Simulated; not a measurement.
# Cu3SbSe4, a composed functional: a self-consistent calculation at fixed positions

Program: an electronic-structure code (development build), plane waves with its own PAW datasets. The cell is strained, with displaced atoms. It was generated, and needn't be a real material.

## Input

Lengths are in Å, energies in eV and positions fractional. Keys for the starting density, mixing and convergence are left out.

```yaml
crystal:
  lattice:
    - [-0.104108, 5.531881, 0.019295]
    - [5.492766, -0.104108, -0.015917]
    - [2.710187, 2.694662, -5.523921]
  atoms:
    - { symbol: Cu, position: [0.503792, 0.497947, 0.999453] }
    - { symbol: Sb, position: [0.995059, 0.987985, 0.003284] }
    - { symbol: Se, position: [0.608752, 0.604732, 0.263417] }
    - { symbol: Se, position: [0.384572, 0.88435, 0.731417] }
    - { symbol: Se, position: [0.128368, 0.121664, 0.265201] }
    - { symbol: Se, position: [0.880131, 0.385241, 0.732535] }
    - { symbol: Cu, position: [0.74657, 0.239298, 0.510601] }
    - { symbol: Cu, position: [0.244375, 0.740838, 0.500233] }
kpoints:
  mp_grid: { grid: [2, 2, 2], shift: [0, 0, 0] }
magnetization:
  spin_polarized: false
scf:
  occupations: { method: fermi_dirac, width: 0.0453 }
hamiltonian:
  pseudopotentials: { kind: paw }
  xc:
    exchange: pbe
    correlation: pbe
    exx: { coeff: 0.368, omega: 0.228 }
basis:
  ecutwfc: 420
```

## Result

The hybrid ran on the mesh above. Its free energy and density were then corrected to a 4×4×3 mesh, by adding the change that a PBE run showed between the two meshes.

- Free energy: -48249.0482 eV per cell, -6031.1310 eV per atom (its zero depends on the PAW datasets)
- Valence electrons: 136
- k-points at the start of the run: 8
- Spin: not polarised

Electrons near each atom are the smooth valence density's integral over a sphere (radii in Å: Cu 1.40, Sb 1.40, Se 1.40). The spheres may overlap, only waves up to 11 Å⁻¹ are summed, and the values aren't ionic charges.

| Atom | Electrons |
|---|---|
| Cu 1 | 18.70 |
| Sb 2 | 13.21 |
| Se 3 | 15.26 |
| Se 4 | 15.27 |
| Se 5 | 15.22 |
| Se 6 | 15.29 |
| Cu 7 | 18.93 |
| Cu 8 | 18.92 |

Long-wave Fourier components of the smooth valence density, as its integral over the cell times exp(-iG·r), in electrons:

| h k l | d, Å | Re | Im |
|---|---|---|---|
| 0 0 1 | 5.525 | -10.7 | 0.94 |
| 1 0 0 | 4.958 | -6.46 | -0.18 |
| 1 0 1 | 4.931 | -8.07 | 1.62 |
| 0 1 1 | 4.928 | -5.60 | 1.41 |
| 0 1 0 | 4.906 | -6.18 | -0.37 |
| 1 -1 0 | 3.971 | -5.82 | -1.20 |
| 1 1 1 | 3.824 | -5.64 | -1.53 |
| 1 -1 -1 | 3.239 | 55.7 | 44.7 |
| 1 -1 1 | 3.211 | 54.5 | -48.2 |
| 1 1 0 | 3.146 | 54.0 | -40.9 |
| 1 1 2 | 3.143 | 52.7 | 45.7 |
| 1 0 -1 | 3.075 | -4.03 | 0.38 |
| 0 1 2 | 3.067 | -6.57 | 0.80 |
| 1 0 2 | 3.056 | -2.51 | 0.96 |

This state isn't known to be the ground state.
